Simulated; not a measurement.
# Cu4S8Sm4, PBE: a self-consistent calculation at fixed positions

Program: an electronic-structure code (development build), plane waves with its own PAW datasets. The cell matches entry 7222566 of the Crystallography Open Database, at 1.009 times its volume per atom.

## Input

Lengths are in Å, energies in eV and positions fractional. Keys for the starting density, mixing and convergence are left out.

```yaml
crystal:
  lattice:
    - [6.491794, 0.0, 0.0]
    - [0.0, 7.1298, 0.0]
    - [-0.993899, 0.0, 6.7282]
  atoms:
    - { symbol: Cu, position: [0.41213, 0.15632, 0.43792] }
    - { symbol: Cu, position: [0.58787, 0.65632, 0.06208] }
    - { symbol: Cu, position: [0.58787, 0.84368, 0.56208] }
    - { symbol: Cu, position: [0.41213, 0.34368, 0.93792] }
    - { symbol: S, position: [0.41032, 0.6154, 0.7179] }
    - { symbol: S, position: [0.58968, 0.1154, 0.7821] }
    - { symbol: S, position: [0.58968, 0.3846, 0.2821] }
    - { symbol: S, position: [0.41032, 0.8846, 0.2179] }
    - { symbol: S, position: [0.078, 0.22796, 0.5] }
    - { symbol: S, position: [0.922, 0.72796, 0.0] }
    - { symbol: S, position: [0.922, 0.77204, 0.5] }
    - { symbol: S, position: [0.078, 0.27204, 0.0] }
    - { symbol: Sm, position: [0.80692, 0.05128, 0.19726] }
    - { symbol: Sm, position: [0.19308, 0.55128, 0.30274] }
    - { symbol: Sm, position: [0.19308, 0.94872, 0.80274] }
    - { symbol: Sm, position: [0.80692, 0.44872, 0.69726] }
kpoints:
  mp_grid: { grid: [3, 3, 3], shift: [0.5, 0.0, 0.0] }
magnetization:
  spin_polarized: false
scf:
  occupations: { method: fermi_dirac }
  lower_state_search: "off"
hamiltonian:
  pseudopotentials: { kind: paw }
  xc: pbe
basis:
  ecutwfc: 420
```

## Result

- Free energy: -66698.9381 eV per cell, -4168.6836 eV per atom (its zero depends on the PAW datasets)
- Energy extrapolated to zero smearing: -66697.3516 eV per cell
- Valence electrons: 188
- k-points at the start of the run: 10
- Spin: not polarised

Electrons near each atom are the smooth valence density's integral over a sphere (radii in Å: Cu 1.40, S 1.32, Sm 1.40). The spheres may overlap, only waves up to 11 Å⁻¹ are summed, and the values aren't ionic charges.

| Atom | Electrons |
|---|---|
| Cu 1 | 18.64 |
| Cu 2 | 18.64 |
| Cu 3 | 18.64 |
| Cu 4 | 18.64 |
| S 5 | 5.42 |
| S 6 | 5.42 |
| S 7 | 5.42 |
| S 8 | 5.42 |
| S 9 | 5.43 |
| S 10 | 5.43 |
| S 11 | 5.43 |
| S 12 | 5.43 |
| Sm 13 | 13.67 |
| Sm 14 | 13.67 |
| Sm 15 | 13.67 |
| Sm 16 | 13.67 |

Long-wave Fourier components of the smooth valence density, as its integral over the cell times exp(-iG·r), in electrons:

| h k l | d, Å | Re | Im |
|---|---|---|---|
| 1 0 0 | 6.422 | -40.7 | 0.00 |
| 0 1 1 | 4.893 | -19.6 | 0.00 |
| 0 1 -1 | 4.893 | -19.6 | 0.00 |
| 1 1 0 | 4.772 | -17.3 | 0.00 |
| 1 -1 0 | 4.772 | 17.3 | 0.00 |
| 1 1 -1 | 4.108 | 5.44 | 0.00 |
| 1 -1 -1 | 4.108 | 5.44 | 0.00 |
| 1 1 1 | 3.707 | 50.7 | 0.00 |
| 1 -1 1 | 3.707 | 50.7 | 0.00 |
| 0 2 0 | 3.565 | -3.45 | 0.00 |
| 0 0 2 | 3.364 | 14.2 | 0.00 |
| 2 0 0 | 3.211 | 10.9 | 0.00 |
| 1 0 -2 | 3.177 | -67.2 | 0.00 |
| 0 2 1 | 3.150 | -30.3 | 0.00 |

This state isn't known to be the ground state.
